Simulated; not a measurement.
# Gd4C4B3, PBE: a self-consistent calculation at fixed positions

Program: an electronic-structure code (development build), plane waves with its own PAW datasets. The cell is strained, with displaced atoms. It was generated, and needn't be a real material.

## Input

Lengths are in Å, energies in eV and positions fractional. Keys for the starting density, mixing and convergence are left out.

```yaml
crystal:
  lattice:
    - [3.608385, -0.078978, -0.036892]
    - [-0.09505, 3.72995, -0.010276]
    - [-1.489973, -0.709817, 11.712588]
  atoms:
    - { symbol: Gd, position: [0.178221, 0.939427, 0.350871] }
    - { symbol: Gd, position: [0.805717, 0.991985, 0.649821] }
    - { symbol: Gd, position: [0.605968, 0.451507, 0.136426] }
    - { symbol: Gd, position: [0.380684, 0.595034, 0.865809] }
    - { symbol: C, position: [0.106081, 0.901441, 0.116341] }
    - { symbol: C, position: [0.885668, 0.031153, 0.876089] }
    - { symbol: C, position: [0.724503, 0.447404, 0.327524] }
    - { symbol: C, position: [0.323217, 0.56732, 0.679292] }
    - { symbol: B, position: [0.990289, 0.972339, 0.003484] }
    - { symbol: B, position: [0.739142, 0.50621, 0.45593] }
    - { symbol: B, position: [0.263648, 0.5026, 0.547536] }
kpoints:
  mp_grid: { grid: [5, 5, 2], shift: [0.0, 0.5, 0.5] }
magnetization:
  spin_polarized: false
scf:
  occupations: { method: fermi_dirac }
  lower_state_search: "off"
hamiltonian:
  pseudopotentials: { kind: paw }
  xc: pbe
basis:
  ecutwfc: 420
```

## Result

- Free energy: -38775.3981 eV per cell, -3525.0362 eV per atom (its zero depends on the PAW datasets)
- Energy extrapolated to zero smearing: -38773.9098 eV per cell
- Valence electrons: 97
- k-points at the start of the run: 25
- Spin: not polarised

Electrons near each atom are the smooth valence density's integral over a sphere (radii in Å: Gd 1.40, C 1.06, B 1.15). The spheres may overlap, only waves up to 11 Å⁻¹ are summed, and the values aren't ionic charges.

| Atom | Electrons |
|---|---|
| Gd 1 | 15.90 |
| Gd 2 | 15.91 |
| Gd 3 | 16.02 |
| Gd 4 | 16.09 |
| C 5 | 4.01 |
| C 6 | 3.84 |
| C 7 | 3.96 |
| C 8 | 3.96 |
| B 9 | 3.72 |
| B 10 | 3.05 |
| B 11 | 2.99 |

Long-wave Fourier components of the smooth valence density, as its integral over the cell times exp(-iG·r), in electrons:

| h k l | d, Å | Re | Im |
|---|---|---|---|
| 0 0 1 | 11.694 | 1.92 | 0.10 |
| 0 0 2 | 5.847 | -10.5 | 0.12 |
| 0 0 3 | 3.898 | 4.33 | -0.43 |
| 0 1 0 | 3.719 | -0.19 | 10.4 |
| 0 1 -1 | 3.614 | -11.7 | -2.26 |
| 1 0 0 | 3.571 | -4.74 | 0.20 |
| 1 0 -1 | 3.555 | -8.80 | 0.17 |
| 0 1 1 | 3.478 | -21.4 | 2.42 |
| 1 0 1 | 3.291 | -13.8 | -1.96 |
| 1 0 -2 | 3.254 | -23.0 | -2.35 |
| 0 1 -2 | 3.237 | 7.71 | -2.23 |
| 0 1 2 | 3.047 | -10.6 | -0.46 |
| 0 0 4 | 2.924 | -40.2 | 0.15 |
| 1 0 2 | 2.876 | 24.8 | 1.47 |

This state isn't known to be the ground state.
